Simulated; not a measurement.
# Zn4Ca2P4, r2SCAN: a self-consistent calculation at fixed positions

Program: an electronic-structure code (development build), plane waves with its own PAW datasets. The cell is a crystal's, with a point defect. It was generated, and needn't be a real material.

## Input

Lengths are in Å, energies in eV and positions fractional. Keys for the starting density, mixing and convergence are left out.

```yaml
crystal:
  lattice:
    - [6.025416, 3.430739, 0.039607]
    - [-2.017993, 3.447229, 0.008365]
    - [2.030157, 3.470605, 6.766665]
  atoms:
    - { symbol: Zn, position: [0.338527, 0.682405, 0.642676] }
    - { symbol: Zn, position: [0.857174, 0.184588, 0.630795] }
    - { symbol: Zn, position: [0.141791, 0.834574, 0.358079] }
    - { symbol: Zn, position: [0.653341, 0.30216, 0.368715] }
    - { symbol: Ca, position: [0.037754, 0.365761, 0.263608] }
    - { symbol: P, position: [0.528094, 0.855981, 0.272471] }
    - { symbol: P, position: [0.457454, 0.136829, 0.737111] }
    - { symbol: P, position: [0.979397, 0.653444, 0.731777] }
    - { symbol: P, position: [0.006073, 0.006692, 0.995152] }
    - { symbol: Ca, position: [0.508943, 0.509757, 0.004202] }
kpoints:
  mp_grid: { grid: [3, 5, 3], shift: [0.5, 0.5, 0.5] }
magnetization:
  spin_polarized: false
scf:
  occupations: { method: gaussian, width: 0.0127 }
  lower_state_search: "off"
hamiltonian:
  pseudopotentials: { kind: paw }
  xc: r2scan
basis:
  ecutwfc: 500
```

## Result

- Free energy: -19980.7710 eV per cell, -1998.0771 eV per atom (its zero depends on the PAW datasets)
- Energy extrapolated to zero smearing: -19980.7708 eV per cell
- Valence electrons: 88
- k-points at the start of the run: 23
- Spin: not polarised

Electrons near each atom are the smooth valence density's integral over a sphere (radii in Å: Zn 1.40, Ca 1.40, P 1.39). The spheres may overlap, only waves up to 11 Å⁻¹ are summed, and the values aren't ionic charges.

| Atom | Electrons |
|---|---|
| Zn 1 | 11.51 |
| Zn 2 | 11.42 |
| Zn 3 | 11.55 |
| Zn 4 | 11.42 |
| Ca 5 | 9.00 |
| P 6 | 4.60 |
| P 7 | 4.60 |
| P 8 | 4.57 |
| P 9 | 4.12 |
| Ca 10 | 8.45 |

Long-wave Fourier components of the smooth valence density, as its integral over the cell times exp(-iG·r), in electrons:

| h k l | d, Å | Re | Im |
|---|---|---|---|
| 0 0 1 | 6.742 | -18.2 | -4.60 |
| 1 0 1 | 6.195 | -5.51 | -4.52 |
| 1 0 0 | 6.137 | 1.71 | -1.69 |
| 0 1 1 | 3.834 | -8.44 | 3.27 |
| 0 1 0 | 3.825 | -4.82 | -3.22 |
| 1 0 2 | 3.792 | -8.83 | 4.04 |
| 1 0 -1 | 3.752 | -5.36 | 3.59 |
| 1 -1 0 | 3.479 | -15.6 | 3.11 |
| 2 0 1 | 3.466 | -16.9 | -4.97 |
| 1 1 1 | 3.443 | -16.3 | 2.33 |
| 0 0 2 | 3.371 | -9.54 | 0.50 |
| 2 0 2 | 3.097 | 31.8 | 2.41 |
| 1 -1 1 | 3.094 | 6.74 | 0.99 |
| 1 -1 -1 | 3.089 | 31.4 | -1.54 |

This state isn't known to be the ground state.
